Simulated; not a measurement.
# Ir4Er4In4, r2SCAN: a self-consistent calculation at fixed positions

Program: an electronic-structure code (development build), plane waves with its own PAW datasets. The cell is a known structure type with other elements put in, at an estimated volume. It was generated, and needn't be a real material.

## Input

Lengths are in Å, energies in eV and positions fractional. Keys for the starting density, mixing and convergence are left out.

```yaml
crystal:
  lattice:
    - [7.231134, 0.0, 0.0]
    - [0.0, 4.468183, 0.0]
    - [0.0, 0.0, 7.998918]
  atoms:
    - { symbol: Ir, position: [0.34306, 0.25, 0.436] }
    - { symbol: Ir, position: [0.15694, 0.75, 0.936] }
    - { symbol: Ir, position: [0.84306, 0.25, 0.064] }
    - { symbol: Ir, position: [0.65694, 0.75, 0.564] }
    - { symbol: Er, position: [0.99364, 0.25, 0.68644] }
    - { symbol: Er, position: [0.50636, 0.75, 0.18644] }
    - { symbol: Er, position: [0.49364, 0.25, 0.81356] }
    - { symbol: Er, position: [0.00636, 0.75, 0.31356] }
    - { symbol: In, position: [0.2053, 0.25, 0.1129] }
    - { symbol: In, position: [0.2947, 0.75, 0.6129] }
    - { symbol: In, position: [0.7053, 0.25, 0.3871] }
    - { symbol: In, position: [0.7947, 0.75, 0.8871] }
kpoints:
  mp_grid: { grid: [3, 4, 3], shift: [0.0, 0.5, 0.0] }
magnetization:
  spin_polarized: false
scf:
  occupations: { method: fermi_dirac }
  lower_state_search: standard
hamiltonian:
  pseudopotentials: { kind: paw }
  xc: r2scan
basis:
  ecutwfc: 500
```

## Result

- Free energy: -118635.4174 eV per cell, -9886.2848 eV per atom (its zero depends on the PAW datasets)
- Energy extrapolated to zero smearing: -118634.6036 eV per cell
- Valence electrons: 208
- k-points at the start of the run: 8
- Spin: not polarised

Electrons near each atom are the smooth valence density's integral over a sphere (radii in Å: Ir 1.40, Er 1.40, In 1.40). The spheres may overlap, only waves up to 11 Å⁻¹ are summed, and the values aren't ionic charges.

| Atom | Electrons |
|---|---|
| Ir 1 | 15.99 |
| Ir 2 | 15.99 |
| Ir 3 | 15.99 |
| Ir 4 | 15.99 |
| Er 5 | 19.94 |
| Er 6 | 19.94 |
| Er 7 | 19.94 |
| Er 8 | 19.94 |
| In 9 | 11.80 |
| In 10 | 11.80 |
| In 11 | 11.80 |
| In 12 | 11.80 |

Long-wave Fourier components of the smooth valence density, as the integral over the cell of the density times exp(-iG·r), in electrons:

| h k l | d, Å | Re | Im |
|---|---|---|---|
| 1 0 1 | 5.364 | 8.94 | 0.00 |
| 1 0 -1 | 5.364 | 8.94 | 0.00 |
| 0 0 2 | 3.999 | -6.85 | 0.00 |
| 0 1 1 | 3.901 | 18.3 | 0.00 |
| 0 1 -1 | 3.901 | -18.3 | 0.00 |
| 2 0 0 | 3.616 | 16.1 | 0.00 |
| 1 0 2 | 3.500 | -3.12 | 0.00 |
| 1 0 -2 | 3.500 | 3.12 | 0.00 |
| 1 1 1 | 3.433 | 9.15 | 0.00 |
| 1 1 -1 | 3.433 | 9.15 | 0.00 |
| 1 -1 1 | 3.433 | -9.15 | 0.00 |
| 1 -1 -1 | 3.433 | -9.15 | 0.00 |
| 2 0 1 | 3.295 | -0.22 | 0.00 |
| 2 0 -1 | 3.295 | 0.22 | 0.00 |

This state isn't known to be the ground state. Spin polarisation was switched off, and a magnetic state may lie much lower.
